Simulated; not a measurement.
# Fe2Ti4O8, PBE +U: a self-consistent calculation at fixed positions

Program: an electronic-structure code (development build), plane waves with its own PAW datasets. The cell is a known structure type with other elements put in, at an estimated volume. It was generated, and needn't be a real material.

## Input

Lengths are in Å, energies in eV and positions fractional. Keys for the starting density, mixing and convergence are left out.

```yaml
crystal:
  lattice:
    - [0.0, 4.04571465, 4.04571465]
    - [4.04571465, 0.0, 4.04571465]
    - [4.04571465, 4.04571465, 0.0]
  atoms:
    - { symbol: Fe, position: [0.125, 0.125, 0.125], spin: 4.0 }
    - { symbol: Fe, position: [0.875, 0.875, 0.875], spin: 4.0 }
    - { symbol: Ti, position: [0.5, 0.5, 0.5], spin: -1.0 }
    - { symbol: Ti, position: [0.0, 0.5, 0.5], spin: -1.0 }
    - { symbol: Ti, position: [0.5, 0.5, 0.0], spin: -1.0 }
    - { symbol: Ti, position: [0.5, 0.0, 0.5], spin: -1.0 }
    - { symbol: O, position: [0.264, 0.264, 0.264], spin: 0.0 }
    - { symbol: O, position: [0.292, 0.736, 0.736], spin: 0.0 }
    - { symbol: O, position: [0.264, 0.264, 0.708], spin: 0.0 }
    - { symbol: O, position: [0.736, 0.292, 0.736], spin: 0.0 }
    - { symbol: O, position: [0.708, 0.264, 0.264], spin: 0.0 }
    - { symbol: O, position: [0.736, 0.736, 0.736], spin: 0.0 }
    - { symbol: O, position: [0.264, 0.708, 0.264], spin: 0.0 }
    - { symbol: O, position: [0.736, 0.736, 0.292], spin: 0.0 }
kpoints:
  mp_grid: { grid: [4, 4, 4], shift: [0.0, 0.0, 0.0] }
magnetization:
  spin_polarized: true
scf:
  occupations: { method: fermi_dirac }
hamiltonian:
  pseudopotentials: { kind: paw }
  xc: pbe
  hubbard:
    projectors: all-electron-ortho-atomic
    sites:
      - { species: Fe, l: d, u_eff: 5.45 }
      - { species: Ti, l: d, u_eff: 2.66 }
basis:
  ecutwfc: 420
```

## Result

- Free energy: -23495.6183 eV per cell, -1678.2584 eV per atom (its zero depends on the PAW datasets)
- Energy extrapolated to zero smearing: -23495.6121 eV per cell
- Valence electrons: 128
- k-points at the start of the run: 36 (the crystal's symmetry wasn't imposed)
- Spin: collinear
- Total spin moment of the cell: about 4.0 μB

Electrons near each atom are the smooth valence density's integral over a sphere (radii in Å: Fe 1.40, Ti 1.40, O 0.95). The spheres may overlap, only waves up to 11 Å⁻¹ are summed, and the values aren't ionic charges. The spin moments are the program's own, from other spheres that don't overlap.

| Atom | Electrons | Spin moment, μB |
|---|---|---|
| Fe 1 | 15.95 | 3.17 |
| Fe 2 | 15.95 | 3.17 |
| Ti 3 | 12.71 | -0.62 |
| Ti 4 | 12.69 | -0.60 |
| Ti 5 | 12.68 | -0.56 |
| Ti 6 | 12.68 | -0.56 |
| O 7 | 5.95 | 0.02 |
| O 8 | 5.95 | 0.03 |
| O 9 | 5.95 | 0.02 |
| O 10 | 5.95 | 0.01 |
| O 11 | 5.95 | 0.03 |
| O 12 | 5.95 | 0.02 |
| O 13 | 5.95 | 0.01 |
| O 14 | 5.95 | 0.02 |

Long-wave Fourier components of the smooth valence density, as its integral over the cell times exp(-iG·r), in electrons:

| h k l | d, Å | Re | Im |
|---|---|---|---|
| 0 0 1 | 4.672 | -5.37 | 0.00 |
| 0 1 0 | 4.672 | -5.38 | 0.00 |
| 1 0 0 | 4.672 | -5.32 | 0.00 |
| 1 1 1 | 4.672 | 5.39 | 0.00 |
| 0 1 1 | 4.046 | 0.06 | 0.00 |
| 0 1 -1 | 2.861 | 23.1 | 0.00 |
| 1 0 -1 | 2.861 | 23.2 | 0.00 |
| 1 1 2 | 2.861 | -23.2 | 0.00 |
| 1 -1 0 | 2.861 | 23.2 | 0.00 |
| 1 2 1 | 2.861 | -23.2 | 0.00 |
| 2 1 1 | 2.861 | -23.0 | 0.00 |
| 1 1 -1 | 2.440 | 24.7 | 0.00 |
| 1 2 0 | 2.440 | -25.0 | 0.00 |
| 2 1 0 | 2.440 | -24.8 | 0.00 |

This state isn't known to be the ground state.
